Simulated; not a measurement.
# Yb2In2, PBE: a self-consistent calculation at fixed positions

Program: an electronic-structure code (development build), plane waves with its own PAW datasets. The cell matches entry 1538827 of the Crystallography Open Database, at 0.988 times its volume per atom.

## Input

Lengths are in Å, energies in eV and positions fractional. Keys for the starting density, mixing and convergence are left out.

```yaml
crystal:
  lattice:
    - [3.7917396, 0.0, 3.7917396]
    - [0.0, 3.7917396, 0.0]
    - [3.7917396, 0.0, -3.7917396]
  atoms:
    - { symbol: Yb, position: [0.0, 0.5, 0.5] }
    - { symbol: Yb, position: [0.5, 0.5, 0.0] }
    - { symbol: In, position: [0.0, 0.0, 0.0] }
    - { symbol: In, position: [0.5, 0.0, 0.5] }
kpoints:
  mp_grid: { grid: [4, 5, 4], shift: [0.0, 0.5, 0.0] }
magnetization:
  spin_polarized: true
scf:
  occupations: { method: fermi_dirac }
hamiltonian:
  pseudopotentials: { kind: paw }
  xc: pbe
basis:
  ecutwfc: 420
```

## Result

- Free energy: -38787.7761 eV per cell, -9696.9440 eV per atom (its zero depends on the PAW datasets)
- Energy extrapolated to zero smearing: -38787.6877 eV per cell
- Valence electrons: 74
- k-points at the start of the run: 18
- Spin: collinear, with every site's spin moment under 0.01 μB

Electrons near each atom are the smooth valence density's integral over a sphere (radii in Å: Yb 1.40, In 1.40). The spheres may overlap, only waves up to 11 Å⁻¹ are summed, and the values aren't ionic charges.

| Atom | Electrons |
|---|---|
| Yb 1 | 22.02 |
| Yb 2 | 22.02 |
| In 3 | 11.51 |
| In 4 | 11.51 |

Long-wave Fourier components of the smooth valence density, as its integral over the cell times exp(-iG·r), in electrons:

| h k l | d, Å | Re | Im |
|---|---|---|---|
| 0 1 0 | 3.792 | -18.8 | 0.00 |
| 1 0 1 | 3.792 | -18.8 | 0.00 |
| 1 0 -1 | 3.792 | -18.8 | 0.00 |
| 0 0 2 | 2.681 | 44.1 | 0.00 |
| 1 1 1 | 2.681 | 44.1 | 0.00 |
| 1 1 -1 | 2.681 | 44.1 | 0.00 |
| 1 -1 1 | 2.681 | 44.1 | 0.00 |
| 1 -1 -1 | 2.681 | 44.1 | 0.00 |
| 2 0 0 | 2.681 | 44.1 | 0.00 |
| 0 1 2 | 2.189 | -15.6 | 0.00 |
| 0 1 -2 | 2.189 | -15.6 | 0.00 |
| 2 1 0 | 2.189 | -15.6 | 0.00 |
| 2 -1 0 | 2.189 | -15.6 | 0.00 |
| 0 2 0 | 1.896 | 31.2 | 0.00 |

This state isn't known to be the ground state.
